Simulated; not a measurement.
# Sb3CuHf2, r2SCAN: a self-consistent calculation at fixed positions

Program: an electronic-structure code (development build), plane waves with its own PAW datasets. The cell is a slab in vacuum. It was generated, and needn't be a real material.

## Input

Lengths are in Å, energies in eV and positions fractional. Keys for the starting density, mixing and convergence are left out.

```yaml
crystal:
  lattice:
    - [4.059083, 0.0, 0.0]
    - [0.094636, -4.076403, 0.0]
    - [0.0, 0.0, 23.52295367]
  atoms:
    - { symbol: Sb, position: [0.515088, 0.486578, 0.63793235] }
    - { symbol: Cu, position: [0.977255, 0.970164, 0.63865082] }
    - { symbol: Hf, position: [0.466913, 0.00884, 0.54077173] }
    - { symbol: Hf, position: [0.034979, 0.466401, 0.36134918] }
    - { symbol: Sb, position: [0.506478, 0.967783, 0.40233575] }
    - { symbol: Sb, position: [0.979865, 0.527391, 0.49173489] }
kpoints:
  mp_grid: { grid: [5, 5, 1], shift: [0.5, 0.5, 0.0] }
magnetization:
  spin_polarized: false
scf:
  occupations: { method: fermi_dirac }
  lower_state_search: "off"
hamiltonian:
  pseudopotentials: { kind: paw }
  xc: r2scan
efield:
  axis: 3
  dipole_correction: true
  amplitude: -0.146
basis:
  ecutwfc: 500
```

## Result

- Free energy: -57593.7810 eV per cell, -9598.9635 eV per atom (its zero depends on the PAW datasets)
- Energy extrapolated to zero smearing: -57593.7263 eV per cell
- Valence electrons: 116
- k-points at the start of the run: 13
- Spin: not polarised

Electrons near each atom are the smooth valence density's integral over a sphere (radii in Å: Sb 1.40, Cu 1.40, Hf 1.40). The spheres may overlap, only waves up to 11 Å⁻¹ are summed, and the values aren't ionic charges.

| Atom | Electrons |
|---|---|
| Sb 1 | 13.06 |
| Cu 2 | 18.22 |
| Hf 3 | 23.71 |
| Hf 4 | 23.70 |
| Sb 5 | 13.18 |
| Sb 6 | 13.16 |

Long-wave Fourier components of the smooth valence density, as its integral over the cell times exp(-iG·r), in electrons:

| h k l | d, Å | Re | Im |
|---|---|---|---|
| 0 0 1 | 23.523 | -90.3 | 3.32 |
| 0 0 2 | 11.761 | 31.3 | -5.06 |
| 0 0 3 | 7.841 | 21.0 | 5.42 |
| 0 0 4 | 5.881 | -35.8 | -6.48 |
| 0 0 5 | 4.705 | 12.2 | 10.2 |
| 0 1 0 | 4.076 | 5.43 | 0.81 |
| 1 0 0 | 4.058 | 4.86 | -3.45 |
| 0 1 1 | 4.016 | -11.2 | 17.2 |
| 0 1 -1 | 4.016 | -4.80 | -19.6 |
| 1 0 1 | 3.999 | -3.28 | -7.30 |
| 1 0 -1 | 3.999 | 5.80 | 13.3 |
| 0 0 6 | 3.921 | 24.3 | -16.4 |
| 0 1 2 | 3.852 | 16.0 | -23.2 |
| 0 1 -2 | 3.852 | 9.17 | 27.0 |

This state isn't known to be the ground state.
